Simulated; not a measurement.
# MgGa15N16, r2SCAN: a self-consistent calculation at fixed positions

Program: an electronic-structure code (development build), plane waves with its own PAW datasets. The cell is a crystal's, with a point defect. It was generated, and needn't be a real material.

## Input

Lengths are in Å, energies in eV and positions fractional. Keys for the starting density, mixing and convergence are left out.

```yaml
crystal:
  lattice:
    - [-4.46092455, 4.46092455, 4.46092455]
    - [4.46092455, -4.46092455, 4.46092455]
    - [4.46092455, 4.46092455, -4.46092455]
  atoms:
    - { symbol: Mg, position: [0.0, 0.0, 0.0] }
    - { symbol: Ga, position: [0.0, 0.25, 0.75] }
    - { symbol: Ga, position: [0.0, 0.5, 0.5] }
    - { symbol: Ga, position: [0.0, 0.75, 0.25] }
    - { symbol: Ga, position: [0.25, 0.0, 0.75] }
    - { symbol: Ga, position: [0.25, 0.25, 0.5] }
    - { symbol: Ga, position: [0.25, 0.5, 0.25] }
    - { symbol: Ga, position: [0.25, 0.75, 0.0] }
    - { symbol: Ga, position: [0.5, 0.0, 0.5] }
    - { symbol: Ga, position: [0.5, 0.25, 0.25] }
    - { symbol: Ga, position: [0.5, 0.5, 0.0] }
    - { symbol: Ga, position: [0.5, 0.75, 0.75] }
    - { symbol: Ga, position: [0.75, 0.0, 0.25] }
    - { symbol: Ga, position: [0.75, 0.25, 0.0] }
    - { symbol: Ga, position: [0.75, 0.5, 0.75] }
    - { symbol: Ga, position: [0.75, 0.75, 0.5] }
    - { symbol: "N", position: [0.263592415, 0.263592415, 0.263592415], spin: 0.25 }
    - { symbol: "N", position: [0.25, 0.5, 0.0] }
    - { symbol: "N", position: [0.25, 0.75, 0.75] }
    - { symbol: "N", position: [0.25, 0.0, 0.5] }
    - { symbol: "N", position: [0.5, 0.25, 0.0] }
    - { symbol: "N", position: [0.5, 0.5, 0.75] }
    - { symbol: "N", position: [0.5, 0.75, 0.5] }
    - { symbol: "N", position: [0.5, 0.0, 0.25] }
    - { symbol: "N", position: [0.75, 0.25, 0.75] }
    - { symbol: "N", position: [0.75, 0.5, 0.5] }
    - { symbol: "N", position: [0.75, 0.75, 0.25] }
    - { symbol: "N", position: [0.736407585, 0.0, 0.0], spin: 0.25 }
    - { symbol: "N", position: [0.0, 0.25, 0.5] }
    - { symbol: "N", position: [0.0, 0.5, 0.25] }
    - { symbol: "N", position: [0.0, 0.736407585, 0.0], spin: 0.25 }
    - { symbol: "N", position: [0.0, 0.0, 0.736407585], spin: 0.25 }
kpoints:
  mp_grid: { grid: [3, 3, 3], shift: [0.5, 0.5, 0.5] }
magnetization:
  spin_polarized: true
scf:
  occupations: { method: fermi_dirac }
hamiltonian:
  pseudopotentials: { kind: paw }
  xc: r2scan
basis:
  ecutwfc: 500
```

## Result

- Free energy: -64956.6481 eV per cell, -2029.8953 eV per atom (its zero depends on the PAW datasets)
- Energy extrapolated to zero smearing: -64956.5424 eV per cell
- Valence electrons: 285
- k-points at the start of the run: 4
- Spin: collinear, with every site's spin moment under 0.01 μB

Electrons near each atom are the smooth valence density's integral over a sphere (radii in Å: Mg 1.40, Ga 1.40, N 1.02). The spheres may overlap, only waves up to 11 Å⁻¹ are summed, and the values aren't ionic charges.

| Atom | Electrons |
|---|---|
| Mg 1 | 9.92 |
| Ga 2 | 13.18 |
| Ga 3 | 13.15 |
| Ga 4 | 13.18 |
| Ga 5 | 13.18 |
| Ga 6 | 13.18 |
| Ga 7 | 13.18 |
| Ga 8 | 13.18 |
| Ga 9 | 13.15 |
| Ga 10 | 13.18 |
| Ga 11 | 13.15 |
| Ga 12 | 13.18 |
| Ga 13 | 13.18 |
| Ga 14 | 13.18 |
| Ga 15 | 13.18 |
| Ga 16 | 13.18 |
| N 17 | 5.07 |
| N 18 | 5.07 |
| N 19 | 5.07 |
| N 20 | 5.07 |
| N 21 | 5.07 |
| N 22 | 5.07 |
| N 23 | 5.07 |
| N 24 | 5.07 |
| N 25 | 5.07 |
| N 26 | 5.07 |
| N 27 | 5.07 |
| N 28 | 5.07 |
| N 29 | 5.07 |
| N 30 | 5.07 |
| N 31 | 5.07 |
| N 32 | 5.07 |

Long-wave Fourier components of the smooth valence density, as its integral over the cell times exp(-iG·r), in electrons:

| h k l | d, Å | Re | Im |
|---|---|---|---|
| 0 0 1 | 6.309 | -3.42 | 0.00 |
| 0 1 0 | 6.309 | -3.42 | 0.00 |
| 0 1 -1 | 6.309 | -3.42 | 0.00 |
| 1 0 0 | 6.309 | -3.42 | 0.00 |
| 1 0 -1 | 6.309 | -3.42 | 0.00 |
| 1 -1 0 | 6.309 | -3.42 | 0.00 |
| 1 1 -1 | 4.461 | -3.91 | 0.00 |
| 1 -1 1 | 4.461 | -3.91 | 0.00 |
| 1 -1 -1 | 4.461 | -3.91 | 0.00 |
| 0 1 1 | 3.642 | -2.78 | 0.73 |
| 0 1 -2 | 3.642 | -2.78 | 0.73 |
| 0 2 -1 | 3.642 | -2.78 | -0.73 |
| 1 0 1 | 3.642 | -2.78 | 0.73 |
| 1 0 -2 | 3.642 | -2.78 | 0.73 |

This state isn't known to be the ground state.
